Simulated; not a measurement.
# Ga4Ti2Er, PBE: a self-consistent calculation at fixed positions

Program: an electronic-structure code (development build), plane waves with its own PAW datasets. The cell is strained, with displaced atoms. It was generated, and needn't be a real material.

## Input

Lengths are in Å, energies in eV and positions fractional. Keys for the starting density, mixing and convergence are left out.

```yaml
crystal:
  lattice:
    - [0.008956, 0.062271, 5.626401]
    - [3.463423, -3.427115, 2.78052]
    - [3.353334, 3.325981, -2.76954]
  atoms:
    - { symbol: Ga, position: [0.303681, 0.980156, 0.622298] }
    - { symbol: Ga, position: [0.338732, 0.389871, 0.000562] }
    - { symbol: Ga, position: [0.725313, 0.005428, 0.362814] }
    - { symbol: Ga, position: [0.677568, 0.586911, 0.985002] }
    - { symbol: Ti, position: [0.768627, 0.450268, 0.459393] }
    - { symbol: Ti, position: [0.266544, 0.484978, 0.492463] }
    - { symbol: Er, position: [0.005993, 0.012971, 0.001451] }
kpoints:
  mp_grid: { grid: [4, 4, 4], shift: [0.0, 0.0, 0.5] }
magnetization:
  spin_polarized: true
scf:
  occupations: { method: fermi_dirac, width: 0.0551 }
hamiltonian:
  pseudopotentials: { kind: paw }
  xc: pbe
basis:
  ecutwfc: 420
```

## Result

- Free energy: -32221.3891 eV per cell, -4603.0556 eV per atom (its zero depends on the PAW datasets)
- Energy extrapolated to zero smearing: -32221.3344 eV per cell
- Valence electrons: 98
- k-points at the start of the run: 32
- Spin: collinear
- Total spin moment of the cell: about 3.3 μB

Electrons near each atom are the smooth valence density's integral over a sphere (radii in Å: Ga 1.40, Ti 1.40, Er 1.40). The spheres may overlap, only waves up to 11 Å⁻¹ are summed, and the values aren't ionic charges. The spin moments are the program's own, from other spheres that don't overlap.

| Atom | Electrons | Spin moment, μB |
|---|---|---|
| Ga 1 | 12.12 | 0.00 |
| Ga 2 | 12.24 | 0.00 |
| Ga 3 | 12.16 | 0.00 |
| Ga 4 | 12.23 | 0.00 |
| Ti 5 | 10.97 | 0.19 |
| Ti 6 | 10.81 | 0.29 |
| Er 7 | 19.90 | 2.60 |

Long-wave Fourier components of the smooth valence density, as its integral over the cell times exp(-iG·r), in electrons:

| h k l | d, Å | Re | Im |
|---|---|---|---|
| 0 1 0 | 4.891 | 3.32 | -5.76 |
| 0 0 1 | 4.748 | 6.07 | -2.78 |
| 1 0 0 | 4.386 | 2.09 | 0.35 |
| 1 1 0 | 4.346 | 13.4 | -1.82 |
| 1 0 -1 | 4.330 | -5.31 | 2.53 |
| 1 1 -1 | 4.291 | 1.12 | -0.64 |
| 0 1 1 | 3.407 | -0.42 | 0.81 |
| 0 1 -1 | 3.406 | 4.11 | -0.69 |
| 2 1 -1 | 2.813 | 32.7 | -3.94 |
| 1 -1 0 | 2.725 | 21.8 | -0.07 |
| 1 -1 -1 | 2.712 | 22.9 | -1.67 |
| 1 2 0 | 2.697 | 20.3 | -2.46 |
| 1 2 -1 | 2.683 | 15.2 | -1.20 |
| 1 0 1 | 2.679 | 20.5 | -1.18 |

This state isn't known to be the ground state. An open f shell has many self-consistent states, and a run often ends in a higher one.
